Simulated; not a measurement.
# PNi3H2, PBE: a self-consistent calculation at fixed positions

Program: an electronic-structure code (development build), plane waves with its own PAW datasets. The cell is a crystal's, with a point defect. It was generated, and needn't be a real material.

## Input

Lengths are in Å, energies in eV and positions fractional. Keys for the starting density, mixing and convergence are left out.

```yaml
crystal:
  lattice:
    - [4.158274, 2.42668, -0.054276]
    - [-1.369343, 2.397671, -0.009307]
    - [2.727207, -0.02412, 4.520195]
  atoms:
    - { symbol: P, position: [0.438312, 0.905527, 0.808014] }
    - { symbol: Ni, position: [0.910833, 0.399256, 0.795236] }
    - { symbol: Ni, position: [0.054719, 0.633124, 0.232981] }
    - { symbol: Ni, position: [0.535099, 0.162984, 0.268331] }
    - { symbol: H, position: [0.498689, 0.517497, 0.024471] }
    - { symbol: H, position: [0.000975, 0.003341, 0.024053] }
kpoints:
  mp_grid: { grid: [4, 7, 4], shift: [0.0, 0.5, 0.5] }
magnetization:
  spin_polarized: false
scf:
  occupations: { method: fermi_dirac, width: 0.0144 }
  lower_state_search: "off"
hamiltonian:
  pseudopotentials: { kind: paw }
  xc: pbe
total_charge: 1
basis:
  ecutwfc: 420
```

## Result

- Free energy: -18316.5968 eV per cell, -3052.7661 eV per atom (its zero depends on the PAW datasets)
- Energy extrapolated to zero smearing: -18316.5953 eV per cell
- Valence electrons: 60
- k-points at the start of the run: 56
- Spin: not polarised

Electrons near each atom are the smooth valence density's integral over a sphere (radii in Å: P 1.39, Ni 1.38, H 0.66). The spheres may overlap, only waves up to 11 Å⁻¹ are summed, and the values aren't ionic charges.

| Atom | Electrons |
|---|---|
| P 1 | 4.33 |
| Ni 2 | 17.36 |
| Ni 3 | 17.44 |
| Ni 4 | 17.29 |
| H 5 | 0.65 |
| H 6 | 0.62 |

Long-wave Fourier components of the smooth valence density, as its integral over the cell times exp(-iG·r), in electrons:

| h k l | d, Å | Re | Im |
|---|---|---|---|
| 0 0 1 | 4.542 | 6.95 | -13.5 |
| 1 0 0 | 4.293 | 9.90 | 5.30 |
| 1 0 1 | 4.214 | -2.69 | 11.6 |
| 0 1 -1 | 2.647 | -9.38 | 7.42 |
| 0 1 0 | 2.637 | -11.2 | -8.18 |
| 1 0 -1 | 2.589 | 12.8 | -8.65 |
| 1 0 2 | 2.537 | -12.5 | -4.03 |
| 2 0 1 | 2.407 | -21.2 | -11.5 |
| 1 1 0 | 2.405 | -12.3 | 10.5 |
| 1 -1 1 | 2.385 | -17.9 | 7.07 |
| 0 0 2 | 2.271 | -31.8 | 6.43 |
| 2 0 0 | 2.147 | 24.4 | -1.46 |
| 1 1 -1 | 2.140 | -31.2 | -6.56 |
| 1 -1 0 | 2.117 | -27.8 | -12.1 |

This state isn't known to be the ground state.
